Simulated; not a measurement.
# LiCoO2ZnCl2, a composed functional: a self-consistent calculation at fixed positions

Program: an electronic-structure code (development build), plane waves with its own PAW datasets. The cell is a stack of two films. It was generated, and needn't be a real material.

## Input

Lengths are in Å, energies in eV and positions fractional. Keys for the starting density, mixing and convergence are left out.

```yaml
crystal:
  lattice:
    - [4.368202, -0.088732, -0.044755]
    - [-1.404427, 2.932619, -0.043785]
    - [-0.091111, -0.171437, 8.763531]
  atoms:
    - { symbol: Li, position: [0.432568, 0.135063, 0.167084] }
    - { symbol: Co, position: [0.042822, 0.509308, 0.037305] }
    - { symbol: O, position: [0.186895, 0.552656, 0.237623] }
    - { symbol: O, position: [0.764822, 0.827858, 0.105092] }
    - { symbol: Zn, position: [0.884983, 0.565799, 0.659001] }
    - { symbol: Cl, position: [0.207581, 0.255953, 0.492274] }
    - { symbol: Cl, position: [0.5601, 0.885235, 0.808567] }
kpoints:
  mp_grid: { grid: [5, 6, 2], shift: [0.5, 0.0, 0.5] }
magnetization:
  spin_polarized: true
scf:
  occupations: { method: fermi_dirac }
hamiltonian:
  pseudopotentials: { kind: paw }
  xc: { exchange: r2scan, correlation: pbesol }
basis:
  ecutwfc: 500
```

## Result

- Free energy: -11983.6504 eV per cell, -1711.9501 eV per atom (its zero depends on the PAW datasets)
- Energy extrapolated to zero smearing: -11983.6322 eV per cell
- Valence electrons: 58
- k-points at the start of the run: 30
- Spin: collinear
- Total spin moment of the cell: about 4.0 μB

Electrons near each atom are the smooth valence density's integral over a sphere (radii in Å: Li 1.40, Co 1.39, O 0.95, Zn 1.40, Cl 1.28). The spheres may overlap, only waves up to 11 Å⁻¹ are summed, and the values aren't ionic charges. The spin moments are the program's own, from other spheres that don't overlap.

| Atom | Electrons | Spin moment, μB |
|---|---|---|
| Li 1 | 3.45 | 0.00 |
| Co 2 | 16.58 | 2.37 |
| O 3 | 5.53 | 0.77 |
| O 4 | 5.57 | 0.43 |
| Zn 5 | 10.87 | -0.01 |
| Cl 6 | 6.19 | 0.01 |
| Cl 7 | 6.27 | 0.01 |

Long-wave Fourier components of the smooth valence density, as its integral over the cell times exp(-iG·r), in electrons:

| h k l | d, Å | Re | Im |
|---|---|---|---|
| 0 0 1 | 8.757 | 11.9 | -0.49 |
| 0 0 2 | 4.378 | 4.97 | -19.6 |
| 1 0 0 | 3.900 | 17.8 | -0.68 |
| 1 0 -1 | 3.611 | 15.6 | 3.08 |
| 1 0 1 | 3.515 | -3.85 | -0.48 |
| 1 -1 0 | 3.088 | -13.4 | 2.67 |
| 1 0 -2 | 2.966 | 4.79 | 8.41 |
| 1 -1 1 | 2.925 | -3.91 | 6.53 |
| 0 0 3 | 2.919 | 6.61 | -8.55 |
| 0 1 0 | 2.902 | -18.1 | 6.98 |
| 1 -1 -1 | 2.900 | -17.6 | 8.13 |
| 1 0 2 | 2.861 | 16.0 | -15.8 |
| 0 1 -1 | 2.788 | -2.89 | 4.72 |
| 0 1 1 | 2.722 | -6.77 | 5.51 |

This state isn't known to be the ground state.
